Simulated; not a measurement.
# Au2ZnIn, r2SCAN: a self-consistent calculation at fixed positions

Program: an electronic-structure code (development build), plane waves with its own PAW datasets. The cell is a known structure type with other elements put in, at an estimated volume, with no exact symmetry. It was generated, and needn't be a real material.

## Input

Lengths are in Å, energies in eV and positions fractional. Keys for the starting density, mixing and convergence are left out.

```yaml
crystal:
  lattice:
    - [0.00344182, 3.4024042, 3.43171293]
    - [3.42308399, 0.00605828, 3.42909647]
    - [3.41627203, 3.39297578, 0.01287023]
  atoms:
    - { symbol: Au, position: [0.173467, 0.304345, 0.178712] }
    - { symbol: Au, position: [0.83489, 0.812523, 0.699393] }
    - { symbol: Zn, position: [0.418926, 0.522013, 0.618208] }
    - { symbol: In, position: [0.875206, 0.037331, 0.05989] }
kpoints:
  mp_grid: { grid: [5, 5, 5], shift: [0.5, 0.5, 0.0] }
magnetization:
  spin_polarized: false
scf:
  occupations: { method: gaussian, width: 0.0119 }
  lower_state_search: "off"
hamiltonian:
  pseudopotentials: { kind: paw }
  xc: r2scan
basis:
  ecutwfc: 500
```

## Result

- Free energy: -35263.7229 eV per cell, -8815.9307 eV per atom (its zero depends on the PAW datasets)
- Energy extrapolated to zero smearing: -35263.7228 eV per cell
- Valence electrons: 63
- k-points at the start of the run: 63
- Spin: not polarised

Electrons near each atom are the smooth valence density's integral over a sphere (radii in Å: Au 1.40, Zn 1.40, In 1.40). The spheres may overlap, only waves up to 11 Å⁻¹ are summed, and the values aren't ionic charges.

| Atom | Electrons |
|---|---|
| Au 1 | 18.02 |
| Au 2 | 18.02 |
| Zn 3 | 11.54 |
| In 4 | 11.56 |

Long-wave Fourier components of the smooth valence density, as its integral over the cell times exp(-iG·r), in electrons:

| h k l | d, Å | Re | Im |
|---|---|---|---|
| 1 1 1 | 3.949 | -15.9 | 5.23 |
| 1 0 0 | 3.943 | 12.0 | 1.44 |
| 0 1 0 | 3.939 | 0.16 | -1.09 |
| 0 0 1 | 3.929 | 3.26 | 3.78 |
| 1 1 0 | 3.424 | -5.20 | 16.3 |
| 0 1 1 | 3.418 | -13.4 | -12.2 |
| 1 0 1 | 3.395 | -4.05 | -6.38 |
| 1 2 1 | 2.423 | 26.6 | -9.56 |
| 2 1 1 | 2.416 | 19.1 | 5.64 |
| 1 0 -1 | 2.415 | 20.0 | 5.79 |
| 1 -1 0 | 2.410 | 24.5 | 15.1 |
| 1 1 2 | 2.407 | 22.6 | -2.50 |
| 0 1 -1 | 2.405 | 25.4 | -7.58 |
| 2 2 1 | 2.067 | 9.46 | -2.06 |

This state isn't known to be the ground state.
